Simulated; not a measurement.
# Rh4Ce4Ge4, a composed functional: a self-consistent calculation at fixed positions

Program: an electronic-structure code (development build), plane waves with its own PAW datasets. The cell is a slab in vacuum. It was generated, and needn't be a real material.

## Input

Lengths are in Å, energies in eV and positions fractional. Keys for the starting density, mixing and convergence are left out.

```yaml
crystal:
  lattice:
    - [10.374586, 0.0, 0.0]
    - [-0.001191, 4.478605, 0.0]
    - [0.0, 0.0, 20.44958392]
  atoms:
    - { symbol: Rh, position: [0.369448, 0.282704, 0.51673909] }
    - { symbol: Rh, position: [0.725678, 0.741471, 0.44952019] }
    - { symbol: Rh, position: [0.798821, 0.271669, 0.54985213] }
    - { symbol: Rh, position: [0.152795, 0.773112, 0.48399116] }
    - { symbol: Ce, position: [0.912736, 0.253344, 0.41565638] }
    - { symbol: Ce, position: [0.428213, 0.751952, 0.42383762] }
    - { symbol: Ce, position: [0.106246, 0.298356, 0.57736852] }
    - { symbol: Ce, position: [0.617586, 0.78299, 0.58434362] }
    - { symbol: Ge, position: [0.213962, 0.266861, 0.43037949] }
    - { symbol: Ge, position: [0.926577, 0.781149, 0.52270907] }
    - { symbol: Ge, position: [0.609317, 0.276036, 0.48141068] }
    - { symbol: Ge, position: [0.321466, 0.785315, 0.57589572] }
kpoints:
  mp_grid: { grid: [2, 4, 1], shift: [0.0, 0.5, 0.0] }
magnetization:
  spin_polarized: false
scf:
  occupations: { method: fermi_dirac, width: 0.0123 }
  lower_state_search: "off"
hamiltonian:
  pseudopotentials: { kind: paw }
  xc: { exchange: { slater: 0.48, pbe: 0.52 }, correlation: lyp }
efield:
  axis: 3
  dipole_correction: true
basis:
  ecutwfc: 420
```

## Result

- Free energy: -68037.6101 eV per cell, -5669.8008 eV per atom (its zero depends on the PAW datasets)
- Energy extrapolated to zero smearing: -68037.5996 eV per cell
- Valence electrons: 172
- k-points at the start of the run: 4
- Spin: not polarised

Electrons near each atom are the smooth valence density's integral over a sphere (radii in Å: Rh 1.40, Ce 1.40, Ge 1.40). The spheres may overlap, only waves up to 11 Å⁻¹ are summed, and the values aren't ionic charges.

| Atom | Electrons |
|---|---|
| Rh 1 | 16.38 |
| Rh 2 | 16.27 |
| Rh 3 | 16.29 |
| Rh 4 | 16.36 |
| Ce 5 | 9.31 |
| Ce 6 | 9.37 |
| Ce 7 | 9.39 |
| Ce 8 | 9.33 |
| Ge 9 | 13.12 |
| Ge 10 | 13.13 |
| Ge 11 | 13.21 |
| Ge 12 | 13.01 |

Long-wave Fourier components of the smooth valence density, as the integral over the cell of the density times exp(-iG·r), in electrons:

| h k l | d, Å | Re | Im |
|---|---|---|---|
| 0 0 1 | 20.450 | -159 | 0.94 |
| 1 0 0 | 10.375 | -0.52 | -2.90 |
| 0 0 2 | 10.225 | 124 | -1.46 |
| 1 0 1 | 9.252 | 0.78 | 1.19 |
| 1 0 -1 | 9.252 | -0.07 | 3.35 |
| 1 0 2 | 7.282 | -0.50 | 0.51 |
| 1 0 -2 | 7.282 | 0.66 | -1.74 |
| 0 0 3 | 6.816 | -78.9 | 1.35 |
| 1 0 3 | 5.697 | -0.26 | -1.12 |
| 1 0 -3 | 5.697 | -0.93 | -1.81 |
| 2 0 0 | 5.187 | -29.0 | 4.36 |
| 0 0 4 | 5.112 | 35.6 | -0.69 |
| 2 0 1 | 5.028 | 24.9 | -3.75 |
| 2 0 -1 | 5.028 | 29.2 | -3.98 |

This state isn't known to be the ground state. Spin polarisation was switched off, and a magnetic state may lie much lower.
